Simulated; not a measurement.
# HgAs2O6, r2SCAN: a self-consistent calculation at fixed positions

Program: an electronic-structure code (development build), plane waves with its own PAW datasets. The cell is strained, with displaced atoms. It was generated, and needn't be a real material. It carries a charge of -2 e.

## Input

Lengths are in Å, energies in eV and positions fractional. Keys for the starting density, mixing and convergence are left out.

```yaml
crystal:
  lattice:
    - [4.902326, 0.067503, -0.080882]
    - [-2.392704, 4.209128, 0.032969]
    - [-0.083135, -0.008868, 5.05898]
  atoms:
    - { symbol: Hg, position: [0.000169, 0.997283, 0.999988] }
    - { symbol: As, position: [0.30829, 0.653236, 0.515881] }
    - { symbol: As, position: [0.673661, 0.346492, 0.502016] }
    - { symbol: O, position: [0.373279, 0.994114, 0.297692] }
    - { symbol: O, position: [0.012999, 0.390019, 0.293726] }
    - { symbol: O, position: [0.629688, 0.629366, 0.296118] }
    - { symbol: O, position: [0.003006, 0.615149, 0.706024] }
    - { symbol: O, position: [0.626865, 0.007698, 0.704235] }
    - { symbol: O, position: [0.371109, 0.376845, 0.713179] }
kpoints:
  mp_grid: { grid: [4, 4, 4], shift: [0.5, 0.5, 0.5] }
magnetization:
  spin_polarized: false
scf:
  occupations: { method: fermi_dirac, width: 0.021 }
  lower_state_search: "off"
hamiltonian:
  pseudopotentials: { kind: paw }
  xc: r2scan
total_charge: -2
basis:
  ecutwfc: 500
```

## Result

- Free energy: -26938.0462 eV per cell, -2993.1162 eV per atom (its zero depends on the PAW datasets)
- Energy extrapolated to zero smearing: -26938.0453 eV per cell
- Valence electrons: 88
- k-points at the start of the run: 32
- Spin: not polarised

Electrons near each atom are the smooth valence density's integral over a sphere (radii in Å: Hg 1.40, As 1.40, O 0.95). The spheres may overlap, only waves up to 11 Å⁻¹ are summed, and the values aren't ionic charges.

| Atom | Electrons |
|---|---|
| Hg 1 | 18.86 |
| As 2 | 16.46 |
| As 3 | 16.12 |
| O 4 | 5.84 |
| O 5 | 5.89 |
| O 6 | 5.84 |
| O 7 | 5.97 |
| O 8 | 5.85 |
| O 9 | 5.87 |

Long-wave Fourier components of the smooth valence density, as the integral over the cell of the density times exp(-iG·r), in electrons:

| h k l | d, Å | Re | Im |
|---|---|---|---|
| 0 0 1 | 5.057 | -17.1 | 1.44 |
| 1 0 0 | 4.294 | 1.97 | -1.05 |
| 0 1 0 | 4.242 | -2.50 | 0.46 |
| 1 -1 0 | 4.193 | -1.26 | -0.54 |
| 1 0 -1 | 3.323 | 22.5 | 0.86 |
| 1 -1 -1 | 3.271 | 26.5 | 1.16 |
| 0 1 -1 | 3.254 | 25.8 | 0.75 |
| 0 1 1 | 3.245 | 26.3 | -0.64 |
| 1 0 1 | 3.225 | 23.5 | -0.11 |
| 1 -1 1 | 3.186 | 24.1 | -0.45 |
| 0 0 2 | 2.529 | 8.01 | -1.46 |
| 1 1 0 | 2.479 | 15.8 | 1.61 |
| 2 -1 0 | 2.450 | 16.6 | 2.09 |
| 1 -2 0 | 2.421 | 16.8 | 0.29 |

This state isn't known to be the ground state.
